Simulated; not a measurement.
# Cr2S4Li2, r2SCAN: a self-consistent calculation at fixed positions

Program: an electronic-structure code (development build), plane waves with its own PAW datasets. The cell is a known structure type with other elements put in, at an estimated volume. It was generated, and needn't be a real material.

## Input

Lengths are in Å, energies in eV and positions fractional. Keys for the starting density, mixing and convergence are left out.

```yaml
crystal:
  lattice:
    - [0.0, 6.0375942, 0.0]
    - [3.48581106, 0.0, 0.0]
    - [0.0, 0.0, 6.07192783]
  atoms:
    - { symbol: Cr, position: [0.0, 0.0, 0.0], spin: 3.0 }
    - { symbol: Cr, position: [0.5, 0.5, 0.0], spin: -3.0 }
    - { symbol: S, position: [0.33335, 0.99995, 0.2247] }
    - { symbol: S, position: [0.83335, 0.49995, 0.2247] }
    - { symbol: S, position: [0.16665, 0.50005, 0.7753] }
    - { symbol: S, position: [0.66665, 5.0e-05, 0.7753] }
    - { symbol: Li, position: [0.0, 0.0, 0.5] }
    - { symbol: Li, position: [0.5, 0.5, 0.5] }
kpoints:
  mp_grid: { grid: [3, 5, 3], shift: [0.0, 0.5, 0.5] }
magnetization:
  spin_polarized: true
scf:
  occupations: { method: fermi_dirac }
hamiltonian:
  pseudopotentials: { kind: paw }
  xc: r2scan
basis:
  ecutwfc: 500
```

## Result

- Free energy: -10809.3243 eV per cell, -1351.1655 eV per atom (its zero depends on the PAW datasets)
- Energy extrapolated to zero smearing: -10809.3243 eV per cell
- Valence electrons: 58
- k-points at the start of the run: 23
- Spin: collinear
- Total spin moment of the cell: about 0.0 μB

Electrons near each atom are the smooth valence density's integral over a sphere (radii in Å: Cr 1.40, S 1.32, Li 1.40). The spheres may overlap, only waves up to 11 Å⁻¹ are summed, and the values aren't ionic charges. The spin moments are the program's own, from other spheres that don't overlap.

| Atom | Electrons | Spin moment, μB |
|---|---|---|
| Cr 1 | 13.32 | 2.71 |
| Cr 2 | 13.32 | -2.71 |
| S 3 | 5.47 | 0.01 |
| S 4 | 5.47 | -0.01 |
| S 5 | 5.47 | -0.01 |
| S 6 | 5.47 | 0.01 |
| Li 7 | 2.70 | 0.00 |
| Li 8 | 2.70 | 0.00 |

Long-wave Fourier components of the smooth valence density, as its integral over the cell times exp(-iG·r), in electrons:

| h k l | d, Å | Re | Im |
|---|---|---|---|
| 0 0 1 | 6.072 | 22.9 | 0.00 |
| 0 0 2 | 3.036 | 12.1 | 0.00 |
| 1 1 0 | 3.019 | 17.0 | 0.00 |
| 1 -1 0 | 3.019 | 17.0 | 0.00 |
| 2 0 0 | 3.019 | 17.0 | 0.00 |
| 1 1 1 | 2.703 | 5.75 | 0.00 |
| 1 1 -1 | 2.703 | 20.6 | 0.00 |
| 1 -1 1 | 2.703 | 5.76 | 0.00 |
| 1 -1 -1 | 2.703 | 20.6 | 0.00 |
| 2 0 1 | 2.703 | 20.6 | 0.00 |
| 2 0 -1 | 2.703 | 5.77 | 0.00 |
| 1 1 2 | 2.141 | 18.1 | 0.00 |
| 1 1 -2 | 2.141 | 20.4 | 0.00 |
| 1 -1 2 | 2.141 | 18.1 | 0.00 |

This state isn't known to be the ground state.
